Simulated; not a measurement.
# S2F2Er2, HSE06: a self-consistent calculation at fixed positions

Program: an electronic-structure code (development build), plane waves with its own PAW datasets. The cell is a known structure type with other elements put in, at an estimated volume. It was generated, and needn't be a real material.

## Input

Lengths are in Å, energies in eV and positions fractional. Keys for the starting density, mixing and convergence are left out.

```yaml
crystal:
  lattice:
    - [3.723352, 0.0, 0.0]
    - [0.0, 3.723352, 0.0]
    - [0.0, 0.0, 6.682724]
  atoms:
    - { symbol: S, position: [0.25, 0.25, 0.6461], spin: 0.0 }
    - { symbol: S, position: [0.75, 0.75, 0.3539], spin: 0.0 }
    - { symbol: F, position: [0.75, 0.25, 0.0], spin: 0.0 }
    - { symbol: F, position: [0.25, 0.75, 0.0], spin: 0.0 }
    - { symbol: Er, position: [0.25, 0.25, 0.22887], spin: 3.0 }
    - { symbol: Er, position: [0.75, 0.75, 0.77113], spin: 3.0 }
kpoints:
  mp_grid: { grid: [5, 5, 3], shift: [0, 0, 0] }
magnetization:
  spin_polarized: true
scf:
  occupations: { method: fermi_dirac }
hamiltonian:
  pseudopotentials: { kind: paw }
  xc: hse06
basis:
  ecutwfc: 420
```

## Result

- Free energy: -27608.9966 eV per cell, -4601.4994 eV per atom (its zero depends on the PAW datasets)
- Energy extrapolated to zero smearing: -27608.9966 eV per cell
- Valence electrons: 70
- k-points at the start of the run: 12
- Spin: collinear
- Total spin moment of the cell: about 6.0 μB

Electrons near each atom are the smooth valence density's integral over a sphere (radii in Å: S 1.32, F 0.96, Er 1.40). The spheres may overlap, only waves up to 11 Å⁻¹ are summed, and the values aren't ionic charges. The spin moments are the program's own, from other spheres that don't overlap.

| Atom | Electrons | Spin moment, μB |
|---|---|---|
| S 1 | 5.54 | -0.01 |
| S 2 | 5.54 | -0.01 |
| F 3 | 6.79 | 0.00 |
| F 4 | 6.79 | 0.00 |
| Er 5 | 19.74 | 2.98 |
| Er 6 | 19.74 | 2.98 |

Long-wave Fourier components of the smooth valence density, as its integral over the cell times exp(-iG·r), in electrons:

| h k l | d, Å | Re | Im |
|---|---|---|---|
| 0 0 1 | 6.683 | 12.2 | 0.00 |
| 0 0 2 | 3.341 | -19.8 | 0.00 |
| 0 1 1 | 3.253 | -24.9 | 0.00 |
| 0 1 -1 | 3.253 | 24.9 | 0.00 |
| 1 0 1 | 3.253 | -24.9 | 0.00 |
| 1 0 -1 | 3.253 | 24.9 | 0.00 |
| 1 1 0 | 2.633 | -20.1 | 0.00 |
| 1 -1 0 | 2.633 | 20.1 | 0.00 |
| 0 1 2 | 2.487 | -10.0 | 0.00 |
| 0 1 -2 | 2.487 | 10.0 | 0.00 |
| 1 0 2 | 2.487 | -10.0 | 0.00 |
| 1 0 -2 | 2.487 | 10.0 | 0.00 |
| 1 1 1 | 2.450 | 8.54 | 0.00 |
| 1 1 -1 | 2.450 | 8.51 | 0.00 |

This state isn't known to be the ground state. A hybrid can settle in a wrong state on a partly filled d or f shell, so these values are doubtful.
